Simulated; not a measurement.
# Si2NiCo2, PBE: a self-consistent calculation at fixed positions

Program: an electronic-structure code (development build), plane waves with its own PAW datasets. The cell is a known structure type with other elements put in, then strained and with its atoms displaced. It was generated, and needn't be a real material.

## Input

Lengths are in Å, energies in eV and positions fractional. Keys for the starting density, mixing and convergence are left out.

```yaml
crystal:
  lattice:
    - [0.022987, 3.767012, 0.012397]
    - [3.69368, 0.022987, 0.018631]
    - [1.835317, 1.879684, -4.445644]
  atoms:
    - { symbol: Si, position: [0.351895, 0.341239, 0.307898] }
    - { symbol: Si, position: [0.601539, 0.674029, 0.693227] }
    - { symbol: Ni, position: [0.996236, 0.88071, 0.029779] }
    - { symbol: Co, position: [0.759657, 0.243226, 0.497856] }
    - { symbol: Co, position: [0.276703, 0.788915, 0.453717] }
kpoints:
  mp_grid: { grid: [5, 5, 4], shift: [0.0, 0.0, 0.5] }
magnetization:
  spin_polarized: false
scf:
  occupations: { method: fermi_dirac }
  lower_state_search: "off"
hamiltonian:
  pseudopotentials: { kind: paw }
  xc: pbe
basis:
  ecutwfc: 420
```

## Result

- Free energy: -17361.7023 eV per cell, -3472.3405 eV per atom (its zero depends on the PAW datasets)
- Energy extrapolated to zero smearing: -17361.6678 eV per cell
- Valence electrons: 60
- k-points at the start of the run: 50
- Spin: not polarised

Electrons near each atom are the smooth valence density's integral over a sphere (radii in Å: Si 1.40, Ni 1.38, Co 1.39). The spheres may overlap, only waves up to 11 Å⁻¹ are summed, and the values aren't ionic charges.

| Atom | Electrons |
|---|---|
| Si 1 | 5.17 |
| Si 2 | 4.58 |
| Ni 3 | 17.32 |
| Co 4 | 17.87 |
| Co 5 | 17.95 |

Long-wave Fourier components of the smooth valence density, as its integral over the cell times exp(-iG·r), in electrons:

| h k l | d, Å | Re | Im |
|---|---|---|---|
| 0 0 1 | 4.461 | -15.1 | -7.37 |
| 1 0 0 | 3.478 | 10.9 | 0.16 |
| 1 0 1 | 3.462 | 10.8 | -2.61 |
| 0 1 0 | 3.425 | 12.9 | 9.52 |
| 0 1 1 | 3.400 | 10.2 | 7.78 |
| 1 1 1 | 2.654 | -11.6 | 8.74 |
| 1 -1 0 | 2.621 | -12.8 | -7.83 |
| 1 0 -1 | 2.342 | 16.4 | 1.51 |
| 0 1 -1 | 2.328 | 1.86 | 11.0 |
| 1 0 2 | 2.327 | 16.5 | -3.03 |
| 0 1 2 | 2.305 | 8.84 | 3.71 |
| 1 1 0 | 2.293 | 28.5 | 3.61 |
| 1 1 2 | 2.269 | 31.4 | 6.28 |
| 1 -1 1 | 2.262 | 27.0 | -6.42 |

This state isn't known to be the ground state.
